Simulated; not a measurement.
# Cs2TeBr6, a composed functional: a self-consistent calculation at fixed positions

Program: an electronic-structure code (development build), plane waves with its own PAW datasets. The cell is a known structure type with other elements put in, at an estimated volume. It was generated, and needn't be a real material.

## Input

Lengths are in Å, energies in eV and positions fractional. Keys for the starting density, mixing and convergence are left out.

```yaml
crystal:
  lattice:
    - [0.0, 5.396988, 5.396988]
    - [5.396988, 0.0, 5.396988]
    - [5.396988, 5.396988, 0.0]
  atoms:
    - { symbol: Cs, position: [0.25, 0.25, 0.25] }
    - { symbol: Cs, position: [0.75, 0.75, 0.75] }
    - { symbol: Te, position: [0.0, 0.0, 0.0] }
    - { symbol: Br, position: [0.756, 0.244, 0.244] }
    - { symbol: Br, position: [0.244, 0.756, 0.244] }
    - { symbol: Br, position: [0.244, 0.756, 0.756] }
    - { symbol: Br, position: [0.756, 0.244, 0.756] }
    - { symbol: Br, position: [0.244, 0.244, 0.756] }
    - { symbol: Br, position: [0.756, 0.756, 0.244] }
kpoints:
  mp_grid: { grid: [3, 3, 3], shift: [0.0, 0.0, 0.0] }
magnetization:
  spin_polarized: false
scf:
  occupations: { method: fermi_dirac }
  lower_state_search: "off"
hamiltonian:
  pseudopotentials: { kind: paw }
  xc: { exchange: r2scan, correlation: pbesol }
basis:
  ecutwfc: 500
```

## Result

- Free energy: -35201.9416 eV per cell, -3911.3268 eV per atom (its zero depends on the PAW datasets)
- Energy extrapolated to zero smearing: -35201.9416 eV per cell
- Valence electrons: 76
- k-points at the start of the run: 4
- Spin: not polarised

Electrons near each atom are the smooth valence density's integral over a sphere (radii in Å: Cs 1.40, Te 1.40, Br 1.40). The spheres may overlap, only waves up to 11 Å⁻¹ are summed, and the values aren't ionic charges.

| Atom | Electrons |
|---|---|
| Cs 1 | 6.69 |
| Cs 2 | 6.69 |
| Te 3 | 13.90 |
| Br 4 | 6.13 |
| Br 5 | 6.13 |
| Br 6 | 6.13 |
| Br 7 | 6.13 |
| Br 8 | 6.13 |
| Br 9 | 6.13 |

Long-wave Fourier components of the smooth valence density, as its integral over the cell times exp(-iG·r), in electrons:

| h k l | d, Å | Re | Im |
|---|---|---|---|
| 0 0 1 | 6.232 | 14.9 | 0.00 |
| 0 1 0 | 6.232 | 14.9 | 0.00 |
| 1 0 0 | 6.232 | 14.9 | 0.00 |
| 1 1 1 | 6.232 | 14.9 | 0.00 |
| 0 1 1 | 5.397 | 11.5 | 0.00 |
| 1 0 1 | 5.397 | 11.5 | 0.00 |
| 1 1 0 | 5.397 | 11.5 | 0.00 |
| 0 1 -1 | 3.816 | 11.5 | 0.00 |
| 1 0 -1 | 3.816 | 11.5 | 0.00 |
| 1 1 2 | 3.816 | 11.5 | 0.00 |
| 1 -1 0 | 3.816 | 11.5 | 0.00 |
| 1 2 1 | 3.816 | 11.5 | 0.00 |
| 2 1 1 | 3.816 | 11.5 | 0.00 |
| 1 1 -1 | 3.255 | 9.55 | 0.00 |

This state isn't known to be the ground state.
